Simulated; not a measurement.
# F3KMnO, PBE with spin-orbit coupling: a self-consistent calculation at fixed positions

Program: an electronic-structure code (development build), plane waves with its own PAW datasets. The cell is a crystal's, with a point defect. It was generated, and needn't be a real material.

## Input

Lengths are in Å, energies in eV and positions fractional. Keys for the starting density, mixing and convergence are left out.

```yaml
crystal:
  lattice:
    - [4.294224, -0.011112, -0.039957]
    - [-0.011112, 4.486958, -0.004254]
    - [-0.039957, -0.004254, 4.380318]
  atoms:
    - { symbol: F, position: [0.514668, 0.992836, 0.99409] }
    - { symbol: F, position: [0.993337, 0.513561, 0.006414] }
    - { symbol: F, position: [0.999716, 0.011132, 0.481752] }
    - { symbol: K, position: [0.503964, 0.504056, 0.50155] }
    - { symbol: Mn, position: [0.010614, 0.00589, 0.013853], spin: 4.5, spin_axis: [-0.00912, -0.00097, 0.99996] }
    - { symbol: O, position: [0.776226, 0.387653, 0.991078] }
kpoints:
  mp_grid: { grid: [4, 4, 4], shift: [0.0, 0.0, 0.5] }
magnetization:
  noncollinear: true
  spin_orbit: true
scf:
  occupations: { method: fermi_dirac, width: 0.0122 }
hamiltonian:
  pseudopotentials: { kind: paw_fr }
  xc: pbe
basis:
  ecutwfc: 420
```

## Result

- Free energy: -8422.9673 eV per cell, -1403.8279 eV per atom (its zero depends on the PAW datasets)
- Energy extrapolated to zero smearing: -8422.9673 eV per cell
- Valence electrons: 51
- k-points at the start of the run: 64
- Spin: spinor wavefunctions
- Total spin moment of the cell: about (-0.1, 0.0, 5.0) μB

Electrons near each atom are the smooth valence density's integral over a sphere (radii in Å: F 0.96, K 1.40, Mn 1.40, O 0.95). The spheres may overlap, only waves up to 11 Å⁻¹ are summed, and the values aren't ionic charges. The spin moments are the program's own, under a smooth weight round each atom that overlaps its neighbours', so an atom can show some of a neighbour's spin and they needn't add up to the total.

| Atom | Electrons | Spin moment (x, y, z), μB |
|---|---|---|
| F 1 | 6.71 | 0.00, 0.00, 0.27 |
| F 2 | 7.66 | 0.00, 0.00, 0.26 |
| F 3 | 6.69 | 0.00, 0.00, 0.27 |
| K 4 | 7.87 | 0.00, 0.00, 0.01 |
| Mn 5 | 14.26 | -0.04, 0.00, 4.17 |
| O 6 | 6.87 | 0.00, 0.00, 0.31 |

Long-wave Fourier components of the smooth valence density, as its integral over the cell times exp(-iG·r), in electrons:

| h k l | d, Å | Re | Im |
|---|---|---|---|
| 0 1 0 | 4.487 | 8.35 | -3.39 |
| 0 0 1 | 4.380 | 17.0 | -1.44 |
| 1 0 0 | 4.294 | 12.4 | 5.38 |
| 0 1 -1 | 3.137 | 6.91 | -0.97 |
| 0 1 1 | 3.131 | 7.10 | -3.74 |
| 1 -1 0 | 3.110 | 7.01 | -2.72 |
| 1 0 -1 | 3.095 | 10.8 | 6.32 |
| 1 1 0 | 3.094 | 12.9 | -5.02 |
| 1 0 1 | 3.038 | 10.0 | 2.30 |
| 1 -1 -1 | 2.550 | -12.6 | -1.54 |
| 1 1 -1 | 2.545 | -7.60 | -2.03 |
| 1 -1 1 | 2.522 | -12.3 | -4.52 |
| 1 1 1 | 2.510 | -7.31 | -4.37 |
| 0 2 0 | 2.244 | 25.7 | 1.63 |

This state isn't known to be the ground state.
